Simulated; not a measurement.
# S6P2Sc2, PBE: a self-consistent calculation at fixed positions

Program: an electronic-structure code (development build), plane waves with its own PAW datasets. The cell is a known structure type with other elements put in, at an estimated volume. It was generated, and needn't be a real material.

## Input

Lengths are in Å, energies in eV and positions fractional. Keys for the starting density, mixing and convergence are left out.

```yaml
crystal:
  lattice:
    - [5.616751, 3.506336, 0.0]
    - [5.616751, -3.506336, 0.0]
    - [1.573061, -3.506336, -5.398264]
  atoms:
    - { symbol: S, position: [0.1818, 0.1349, 0.0469] }
    - { symbol: S, position: [0.8182, 0.8651, 0.9531] }
    - { symbol: P, position: [0.3455, 0.937, 0.4085] }
    - { symbol: P, position: [0.6545, 0.063, 0.5915] }
    - { symbol: S, position: [0.279, 0.221, 0.5] }
    - { symbol: S, position: [0.721, 0.779, 0.5] }
    - { symbol: S, position: [0.2905, 0.6485, 0.642] }
    - { symbol: S, position: [0.7095, 0.3515, 0.358] }
    - { symbol: Sc, position: [0.2715, 0.7285, 0.0] }
    - { symbol: Sc, position: [0.7285, 0.2715, 0.0] }
kpoints:
  mp_grid: { grid: [3, 4, 4], shift: [0.5, 0.5, 0.0] }
magnetization:
  spin_polarized: false
scf:
  occupations: { method: fermi_dirac }
  lower_state_search: "off"
hamiltonian:
  pseudopotentials: { kind: paw }
  xc: pbe
basis:
  ecutwfc: 420
```

## Result

- Free energy: -11199.5926 eV per cell, -1119.9593 eV per atom (its zero depends on the PAW datasets)
- Energy extrapolated to zero smearing: -11199.4429 eV per cell
- Valence electrons: 68
- k-points at the start of the run: 24
- Spin: not polarised

Electrons near each atom are the smooth valence density's integral over a sphere (radii in Å: S 1.32, P 1.39, Sc 1.40). The spheres may overlap, only waves up to 11 Å⁻¹ are summed, and the values aren't ionic charges.

| Atom | Electrons |
|---|---|
| S 1 | 5.55 |
| S 2 | 5.55 |
| P 3 | 5.61 |
| P 4 | 5.61 |
| S 5 | 5.53 |
| S 6 | 5.53 |
| S 7 | 5.53 |
| S 8 | 5.53 |
| Sc 9 | 9.46 |
| Sc 10 | 9.46 |

Long-wave Fourier components of the smooth valence density, as its integral over the cell times exp(-iG·r), in electrons:

| h k l | d, Å | Re | Im |
|---|---|---|---|
| 0 1 1 | 5.530 | -6.64 | 0.00 |
| 1 0 0 | 5.530 | -6.64 | 0.00 |
| 0 0 1 | 5.398 | 5.66 | 0.00 |
| 1 1 0 | 5.393 | 11.9 | 0.00 |
| 0 1 0 | 4.861 | 5.85 | 0.00 |
| 1 0 -1 | 4.861 | 5.85 | 0.00 |
| 1 1 1 | 4.495 | 9.72 | 0.00 |
| 1 -1 -1 | 3.506 | -2.01 | 0.00 |
| 1 1 -1 | 3.372 | 20.4 | 0.00 |
| 0 1 2 | 3.302 | 5.71 | 0.00 |
| 1 0 1 | 3.302 | 5.71 | 0.00 |
| 1 2 1 | 3.299 | -8.90 | 0.00 |
| 2 1 0 | 3.299 | -8.90 | 0.00 |
| 1 -1 0 | 2.941 | -8.23 | 0.00 |

This state isn't known to be the ground state.
